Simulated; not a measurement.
# Cu4P2O2, r2SCAN with spin-orbit coupling: a self-consistent calculation at fixed positions

Program: an electronic-structure code (development build), plane waves with its own PAW datasets. The cell is a known structure type with other elements put in, then strained and with its atoms displaced. It was generated, and needn't be a real material.

## Input

Lengths are in Å, energies in eV and positions fractional. Keys for the starting density, mixing and convergence are left out.

```yaml
crystal:
  lattice:
    - [3.540653, 0.043168, 0.019754]
    - [0.043168, 3.535888, 0.105879]
    - [0.042965, 0.230287, 7.450946]
  atoms:
    - { symbol: Cu, position: [0.253375, 0.23568, 0.634885], spin: 1, spin_axis: [0.00576, 0.03089, 0.99951] }
    - { symbol: Cu, position: [0.736523, 0.787454, 0.344772], spin: 1, spin_axis: [0.00576, 0.03089, 0.99951] }
    - { symbol: Cu, position: [0.731629, 0.200171, 0.027029], spin: 1, spin_axis: [0.00576, 0.03089, 0.99951] }
    - { symbol: Cu, position: [0.255051, 0.754652, 0.015334], spin: 1, spin_axis: [0.00576, 0.03089, 0.99951] }
    - { symbol: P, position: [0.271942, 0.293473, 0.176739] }
    - { symbol: P, position: [0.757568, 0.687537, 0.839491] }
    - { symbol: O, position: [0.697159, 0.256992, 0.493758] }
    - { symbol: O, position: [0.215837, 0.68519, 0.461248] }
kpoints:
  mp_grid: { grid: [5, 5, 3], shift: [0.5, 0.0, 0.5] }
magnetization:
  noncollinear: true
  spin_orbit: true
scf:
  occupations: { method: fermi_dirac }
hamiltonian:
  pseudopotentials: { kind: paw_fr }
  xc: r2scan
basis:
  ecutwfc: 500
```

## Result

- Free energy: -29165.2316 eV per cell, -3645.6540 eV per atom (its zero depends on the PAW datasets)
- Energy extrapolated to zero smearing: -29165.1582 eV per cell
- Valence electrons: 98
- k-points at the start of the run: 75
- Spin: spinor wavefunctions
- Total spin moment of the cell: about (0.0, 0.0, 0.0) μB

Electrons near each atom are the smooth valence density's integral over a sphere (radii in Å: Cu 1.40, P 1.39, O 0.95). The spheres may overlap, only waves up to 11 Å⁻¹ are summed, and the values aren't ionic charges. The spin moments are the program's own, under a smooth weight round each atom that overlaps its neighbours', so an atom can show some of a neighbour's spin and they needn't add up to the total.

| Atom | Electrons | Spin moment (x, y, z), μB |
|---|---|---|
| Cu 1 | 18.64 | 0.00, 0.00, 0.02 |
| Cu 2 | 18.83 | 0.00, 0.00, 0.01 |
| Cu 3 | 19.68 | 0.00, 0.00, 0.00 |
| Cu 4 | 19.68 | 0.00, 0.00, 0.00 |
| P 5 | 5.39 | 0.00, 0.00, 0.00 |
| P 6 | 4.79 | 0.00, 0.00, 0.00 |
| O 7 | 5.58 | 0.00, 0.00, 0.01 |
| O 8 | 5.57 | 0.00, 0.00, 0.01 |

Long-wave Fourier components of the smooth valence density, as its integral over the cell times exp(-iG·r), in electrons:

| h k l | d, Å | Re | Im |
|---|---|---|---|
| 0 0 1 | 7.440 | 6.51 | -8.01 |
| 0 0 2 | 3.720 | 29.4 | -6.37 |
| 1 0 0 | 3.540 | -4.70 | -0.24 |
| 0 1 0 | 3.530 | 6.56 | -0.08 |
| 0 1 1 | 3.267 | 23.2 | 0.73 |
| 1 0 1 | 3.209 | 19.3 | 2.77 |
| 1 0 -1 | 3.184 | -21.0 | 0.20 |
| 0 1 -1 | 3.117 | -16.2 | 5.53 |
| 0 1 2 | 2.642 | -29.1 | -3.27 |
| 1 0 2 | 2.578 | -26.3 | -3.10 |
| 1 0 -2 | 2.551 | 22.4 | -3.72 |
| 1 1 0 | 2.530 | 3.84 | 9.33 |
| 0 1 -2 | 2.487 | 31.4 | -1.97 |
| 0 0 3 | 2.480 | 39.1 | -8.25 |

This state isn't known to be the ground state.
